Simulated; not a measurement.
# SrTe6B2Sn, a composed functional: a self-consistent calculation at fixed positions

Program: an electronic-structure code (development build), plane waves with its own PAW datasets. The cell is a known structure type with other elements put in, then strained and with its atoms displaced. It was generated, and needn't be a real material.

## Input

Lengths are in Å, energies in eV and positions fractional. Keys for the starting density, mixing and convergence are left out.

```yaml
crystal:
  lattice:
    - [3.305982, 5.52832, 0.115621]
    - [-3.24277, 5.491824, 0.106017]
    - [-3.252977, 1.963192, 7.228529]
  atoms:
    - { symbol: Sr, position: [0.003332, 0.997902, 0.00013] }
    - { symbol: Te, position: [0.461104, 0.216859, 0.735007] }
    - { symbol: Te, position: [0.324747, 0.72344, 0.735905] }
    - { symbol: Te, position: [0.953109, 0.591937, 0.736663] }
    - { symbol: Te, position: [0.538848, 0.788377, 0.258729] }
    - { symbol: Te, position: [0.671812, 0.27258, 0.262335] }
    - { symbol: Te, position: [0.045301, 0.414378, 0.263456] }
    - { symbol: B, position: [0.259628, 0.477444, 0.787452] }
    - { symbol: B, position: [0.740138, 0.523587, 0.217507] }
    - { symbol: Sn, position: [0.499344, 0.003728, 0.495144] }
kpoints:
  mp_grid: { grid: [2, 2, 2], shift: [0, 0, 0] }
magnetization:
  spin_polarized: false
scf:
  occupations: { method: fermi_dirac }
hamiltonian:
  pseudopotentials: { kind: paw }
  xc: { exchange: pbesol, correlation: pbesol, exx: { coeff: 0.275 } }
basis:
  ecutwfc: 420
```

## Result

The hybrid ran on the mesh above. Its free energy and density were then corrected to a 3×4×3 mesh, by adding the change that a PBEsol run showed between the two meshes.

- Free energy: -51357.1317 eV per cell, -5135.7132 eV per atom (its zero depends on the PAW datasets)
- Valence electrons: 126
- k-points at the start of the run: 8
- Spin: not polarised

Electrons near each atom are the smooth valence density's integral over a sphere (radii in Å: Sr 1.40, Te 1.40, B 1.15, Sn 1.40). The spheres may overlap, only waves up to 11 Å⁻¹ are summed, and the values aren't ionic charges.

| Atom | Electrons |
|---|---|
| Sr 1 | 7.97 |
| Te 2 | 14.67 |
| Te 3 | 14.81 |
| Te 4 | 14.74 |
| Te 5 | 14.73 |
| Te 6 | 14.76 |
| Te 7 | 14.75 |
| B 8 | 4.83 |
| B 9 | 4.78 |
| Sn 10 | 12.45 |

Long-wave Fourier components of the smooth valence density, as its integral over the cell times exp(-iG·r), in electrons:

| h k l | d, Å | Re | Im |
|---|---|---|---|
| 0 0 1 | 7.192 | -9.85 | -0.46 |
| 1 0 0 | 5.503 | -17.0 | -0.20 |
| 0 1 1 | 5.446 | -16.9 | -0.12 |
| 1 1 0 | 5.285 | -16.8 | 1.32 |
| 1 1 1 | 4.986 | -6.97 | 0.31 |
| 1 0 -1 | 4.963 | -7.22 | -0.51 |
| 0 1 0 | 4.934 | -6.47 | 0.13 |
| 1 0 1 | 3.949 | 39.4 | 0.60 |
| 0 1 2 | 3.921 | 39.3 | -0.15 |
| 1 1 -1 | 3.778 | 38.2 | -1.46 |
| 0 0 2 | 3.596 | -52.8 | -0.40 |
| 1 1 2 | 3.465 | 7.45 | -1.16 |
| 1 0 -2 | 3.394 | 7.62 | -0.57 |
| 0 1 -1 | 3.389 | 7.70 | 1.19 |

This state isn't known to be the ground state.
